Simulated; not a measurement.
# Cs4P6, PBE with spin-orbit coupling: a self-consistent calculation at fixed positions

Program: an electronic-structure code (development build), plane waves with its own PAW datasets. The cell is a known structure type with other elements put in, then strained and with its atoms displaced. It was generated, and needn't be a real material.

## Input

Lengths are in Å, energies in eV and positions fractional. Keys for the starting density, mixing and convergence are left out.

```yaml
crystal:
  lattice:
    - [0.00362, -0.078066, 6.342417]
    - [6.99584, -3.728702, 3.222344]
    - [7.010742, 3.763768, -3.21409]
  atoms:
    - { symbol: Cs, position: [0.266625, 0.046104, 0.668726] }
    - { symbol: Cs, position: [0.677155, 0.993452, 0.28897] }
    - { symbol: Cs, position: [0.174038, 0.668768, 0.01945] }
    - { symbol: Cs, position: [0.845095, 0.317772, 0.002214] }
    - { symbol: P, position: [0.250259, 0.510111, 0.494154] }
    - { symbol: P, position: [0.774796, 0.474967, 0.532674] }
    - { symbol: P, position: [0.394425, 0.729432, 0.450532] }
    - { symbol: P, position: [0.640666, 0.295969, 0.539708] }
    - { symbol: P, position: [0.194709, 0.411093, 0.737532] }
    - { symbol: P, position: [0.892019, 0.494646, 0.289993] }
kpoints:
  mp_grid: { grid: [4, 3, 3], shift: [0.0, 0.5, 0.0] }
magnetization:
  noncollinear: true
  spin_orbit: true
scf:
  occupations: { method: fermi_dirac, width: 0.0421 }
hamiltonian:
  pseudopotentials: { kind: paw_fr }
  xc: pbe
basis:
  ecutwfc: 420
```

## Result

- Free energy: -27235.5174 eV per cell, -2723.5517 eV per atom (its zero depends on the PAW datasets)
- Energy extrapolated to zero smearing: -27235.5051 eV per cell
- Valence electrons: 66
- k-points at the start of the run: 19
- Spin: spinor wavefunctions, with every site's spin moment under 0.01 μB

Electrons near each atom are the smooth valence density's integral over a sphere (radii in Å: Cs 1.40, P 1.39). The spheres may overlap, only waves up to 11 Å⁻¹ are summed, and the values aren't ionic charges.

| Atom | Electrons |
|---|---|
| Cs 1 | 6.74 |
| Cs 2 | 6.69 |
| Cs 3 | 6.69 |
| Cs 4 | 6.71 |
| P 5 | 4.84 |
| P 6 | 5.11 |
| P 7 | 4.58 |
| P 8 | 4.88 |
| P 9 | 4.65 |
| P 10 | 4.45 |

Long-wave Fourier components of the smooth valence density, as its integral over the cell times exp(-iG·r), in electrons:

| h k l | d, Å | Re | Im |
|---|---|---|---|
| 0 1 1 | 7.003 | 6.98 | 0.41 |
| 0 0 1 | 6.565 | -8.59 | -1.10 |
| 0 1 0 | 6.538 | -10.2 | -4.49 |
| 1 1 0 | 5.779 | 1.89 | -1.92 |
| 1 0 -1 | 5.774 | -2.80 | 0.03 |
| 1 1 -1 | 4.879 | -2.27 | 2.49 |
| 1 0 0 | 4.760 | 2.08 | -1.47 |
| 1 0 -2 | 4.008 | 5.30 | 0.75 |
| 1 2 0 | 3.999 | -8.22 | 1.11 |
| 0 1 2 | 3.959 | -15.1 | 0.55 |
| 1 1 1 | 3.944 | 6.42 | 2.24 |
| 0 2 1 | 3.942 | -10.3 | -2.38 |
| 1 -1 -1 | 3.929 | -9.94 | -3.80 |
| 1 2 1 | 3.762 | 0.90 | 1.43 |

This state isn't known to be the ground state.
